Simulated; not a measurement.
# Mn12Er, PBE: a self-consistent calculation at fixed positions

Program: an electronic-structure code (development build), plane waves with its own PAW datasets. The cell matches entry 8104225 of the Crystallography Open Database, at 1.028 times its volume per atom.

## Input

Lengths are in Å, energies in eV and positions fractional. Keys for the starting density, mixing and convergence are left out.

```yaml
crystal:
  lattice:
    - [0.0, 0.0, 4.784014]
    - [4.30965, -4.30965, 2.392007]
    - [4.30965, 4.30965, -2.392007]
  atoms:
    - { symbol: Mn, position: [0.0, 0.36, 0.36] }
    - { symbol: Mn, position: [0.36, 0.64, 0.36] }
    - { symbol: Mn, position: [0.0, 0.64, 0.64] }
    - { symbol: Mn, position: [0.64, 0.36, 0.64] }
    - { symbol: Mn, position: [0.5, 0.0, 0.5] }
    - { symbol: Mn, position: [0.5, 0.5, 0.0] }
    - { symbol: Mn, position: [0.0, 0.0, 0.5] }
    - { symbol: Mn, position: [0.0, 0.5, 0.0] }
    - { symbol: Mn, position: [0.5, 0.78, 0.78] }
    - { symbol: Mn, position: [0.28, 0.22, 0.78] }
    - { symbol: Mn, position: [0.5, 0.22, 0.22] }
    - { symbol: Mn, position: [0.72, 0.78, 0.22] }
    - { symbol: Er, position: [0.0, 0.0, 0.0] }
kpoints:
  mp_grid: { grid: [4, 3, 3], shift: [0.5, 0.0, 0.0] }
magnetization:
  spin_polarized: false
scf:
  occupations: { method: fermi_dirac }
  lower_state_search: "off"
hamiltonian:
  pseudopotentials: { kind: paw }
  xc: pbe
basis:
  ecutwfc: 420
```

## Result

- Free energy: -58869.9397 eV per cell, -4528.4569 eV per atom (its zero depends on the PAW datasets)
- Energy extrapolated to zero smearing: -58869.3231 eV per cell
- Valence electrons: 202
- k-points at the start of the run: 12
- Spin: not polarised

Electrons near each atom are the smooth valence density's integral over a sphere (radii in Å: Mn 1.40, Er 1.40). The spheres may overlap, only waves up to 11 Å⁻¹ are summed, and the values aren't ionic charges.

| Atom | Electrons |
|---|---|
| Mn 1 | 14.59 |
| Mn 2 | 14.59 |
| Mn 3 | 14.59 |
| Mn 4 | 14.59 |
| Mn 5 | 14.95 |
| Mn 6 | 14.95 |
| Mn 7 | 14.95 |
| Mn 8 | 14.95 |
| Mn 9 | 14.75 |
| Mn 10 | 14.75 |
| Mn 11 | 14.75 |
| Mn 12 | 14.75 |
| Er 13 | 20.04 |

Long-wave Fourier components of the smooth valence density, as its integral over the cell times exp(-iG·r), in electrons:

| h k l | d, Å | Re | Im |
|---|---|---|---|
| 0 0 1 | 6.095 | -4.93 | 0.00 |
| 0 1 0 | 6.095 | -4.93 | 0.00 |
| 0 1 1 | 4.310 | -10.2 | 0.00 |
| 0 1 -1 | 4.310 | -10.2 | 0.00 |
| 1 0 0 | 4.183 | -2.89 | 0.00 |
| 1 0 -1 | 4.183 | -2.89 | 0.00 |
| 1 1 0 | 4.183 | -2.89 | 0.00 |
| 1 1 -1 | 4.183 | -2.89 | 0.00 |
| 0 0 2 | 3.047 | 9.77 | 0.00 |
| 0 2 0 | 3.047 | 9.77 | 0.00 |
| 1 0 1 | 3.002 | 12.8 | 0.00 |
| 1 0 -2 | 3.002 | 12.8 | 0.00 |
| 1 1 1 | 3.002 | 12.8 | 0.00 |
| 1 1 -2 | 3.002 | 12.8 | 0.00 |

This state isn't known to be the ground state.
